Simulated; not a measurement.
# Sb2Ta2, RPBE: a self-consistent calculation at fixed positions

Program: an electronic-structure code (development build), plane waves with its own PAW datasets. The cell is a known structure type with other elements put in, then strained and with its atoms displaced. It was generated, and needn't be a real material.

## Input

Lengths are in Å, energies in eV and positions fractional. Keys for the starting density, mixing and convergence are left out.

```yaml
crystal:
  lattice:
    - [4.323466, 0.01517, -0.019169]
    - [-2.148595, 3.739869, 0.001877]
    - [-0.026585, -0.012343, 6.020341]
  atoms:
    - { symbol: Sb, position: [0.319606, 0.703736, 0.262304] }
    - { symbol: Sb, position: [0.677507, 0.37626, 0.756956] }
    - { symbol: Ta, position: [0.97097, 0.989329, 0.007021] }
    - { symbol: Ta, position: [0.997228, 0.983375, 0.502292] }
kpoints:
  mp_grid: { grid: [5, 5, 3], shift: [0.0, 0.0, 0.5] }
magnetization:
  spin_polarized: false
scf:
  occupations: { method: gaussian, width: 0.0352 }
  lower_state_search: "off"
hamiltonian:
  pseudopotentials: { kind: paw }
  xc: rpbe
basis:
  ecutwfc: 420
```

## Result

- Free energy: -32874.4232 eV per cell, -8218.6058 eV per atom (its zero depends on the PAW datasets)
- Energy extrapolated to zero smearing: -32874.4214 eV per cell
- Valence electrons: 56
- k-points at the start of the run: 38
- Spin: not polarised

Electrons near each atom are the smooth valence density's integral over a sphere (radii in Å: Sb 1.40, Ta 1.40). The spheres may overlap, only waves up to 11 Å⁻¹ are summed, and the values aren't ionic charges.

| Atom | Electrons |
|---|---|
| Sb 1 | 13.29 |
| Sb 2 | 13.28 |
| Ta 3 | 11.06 |
| Ta 4 | 11.11 |

Long-wave Fourier components of the smooth valence density, as its integral over the cell times exp(-iG·r), in electrons:

| h k l | d, Å | Re | Im |
|---|---|---|---|
| 0 0 1 | 6.020 | -0.45 | -0.30 |
| 1 0 0 | 3.756 | 7.22 | 1.56 |
| 0 1 0 | 3.747 | 5.86 | 4.15 |
| 1 -1 0 | 3.734 | 5.14 | -2.78 |
| 1 0 -1 | 3.201 | 16.7 | 2.56 |
| 0 1 -1 | 3.187 | -15.5 | 2.95 |
| 1 -1 -1 | 3.181 | -14.6 | -3.20 |
| 0 1 1 | 3.176 | 15.3 | -5.42 |
| 1 0 1 | 3.173 | -16.6 | 1.81 |
| 1 -1 1 | 3.165 | 15.3 | 4.32 |
| 0 0 2 | 3.010 | -4.90 | 1.42 |
| 1 0 -2 | 2.360 | 14.6 | 2.16 |
| 0 1 -2 | 2.351 | 16.6 | 0.36 |
| 1 -1 -2 | 2.350 | 16.5 | 3.65 |

This state isn't known to be the ground state.
